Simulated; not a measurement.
# Mo4S8, PBE: a self-consistent calculation at fixed positions

Program: an electronic-structure code (development build), plane waves with its own PAW datasets. The cell is strained, with displaced atoms. It was generated, and needn't be a real material.

## Input

Lengths are in Å, energies in eV and positions fractional. Keys for the starting density, mixing and convergence are left out.

```yaml
crystal:
  lattice:
    - [4.848846, 2.817319, -0.022675]
    - [-3.220463, 5.613677, -0.023521]
    - [-0.004501, 3.713592, 6.176329]
  atoms:
    - { symbol: Mo, position: [0.991857, 0.004749, 0.980324] }
    - { symbol: Mo, position: [0.004416, 0.491615, 0.99813] }
    - { symbol: Mo, position: [0.515891, 0.781183, 0.977599] }
    - { symbol: Mo, position: [0.524838, 0.281518, 0.9826] }
    - { symbol: S, position: [0.237532, 0.341022, 0.759945] }
    - { symbol: S, position: [0.213551, 0.87687, 0.749686] }
    - { symbol: S, position: [0.768737, 0.142227, 0.74363] }
    - { symbol: S, position: [0.722397, 0.627301, 0.761833] }
    - { symbol: S, position: [0.087577, 0.123069, 0.246801] }
    - { symbol: S, position: [0.061881, 0.647562, 0.216566] }
    - { symbol: S, position: [0.578027, 0.891881, 0.259249] }
    - { symbol: S, position: [0.601653, 0.376759, 0.229789] }
kpoints:
  mp_grid: { grid: [4, 3, 3], shift: [0.0, 0.5, 0.5] }
magnetization:
  spin_polarized: false
scf:
  occupations: { method: fermi_dirac }
  lower_state_search: "off"
hamiltonian:
  pseudopotentials: { kind: paw }
  xc: pbe
basis:
  ecutwfc: 420
```

## Result

- Free energy: -27048.5296 eV per cell, -2254.0441 eV per atom (its zero depends on the PAW datasets)
- Energy extrapolated to zero smearing: -27048.5235 eV per cell
- Valence electrons: 104
- k-points at the start of the run: 19
- Spin: not polarised

Electrons near each atom are the smooth valence density's integral over a sphere (radii in Å: Mo 1.40, S 1.32). The spheres may overlap, only waves up to 11 Å⁻¹ are summed, and the values aren't ionic charges.

| Atom | Electrons |
|---|---|
| Mo 1 | 13.25 |
| Mo 2 | 12.99 |
| Mo 3 | 12.76 |
| Mo 4 | 13.07 |
| S 5 | 5.57 |
| S 6 | 5.52 |
| S 7 | 5.62 |
| S 8 | 5.71 |
| S 9 | 5.35 |
| S 10 | 5.55 |
| S 11 | 5.31 |
| S 12 | 5.54 |

Long-wave Fourier components of the smooth valence density, as its integral over the cell times exp(-iG·r), in electrons:

| h k l | d, Å | Re | Im |
|---|---|---|---|
| 0 0 1 | 6.195 | 49.2 | 4.71 |
| 0 1 0 | 5.753 | 1.32 | -1.79 |
| 0 1 1 | 5.719 | -1.05 | 0.20 |
| 1 0 0 | 5.381 | 1.79 | 3.94 |
| 1 0 1 | 4.784 | 1.18 | 2.23 |
| 1 1 1 | 4.217 | 1.85 | 2.40 |
| 1 -1 0 | 4.199 | 0.57 | -0.22 |
| 1 1 0 | 3.707 | 1.32 | -1.55 |
| 1 -1 -1 | 3.676 | 0.76 | -2.36 |
| 1 0 -1 | 3.592 | 0.51 | 2.79 |
| 0 1 -1 | 3.493 | -1.70 | -1.38 |
| 0 1 2 | 3.470 | -1.95 | 2.74 |
| 1 -1 1 | 3.305 | -1.49 | 2.72 |
| 1 1 2 | 3.300 | 1.62 | 1.66 |

This state isn't known to be the ground state.
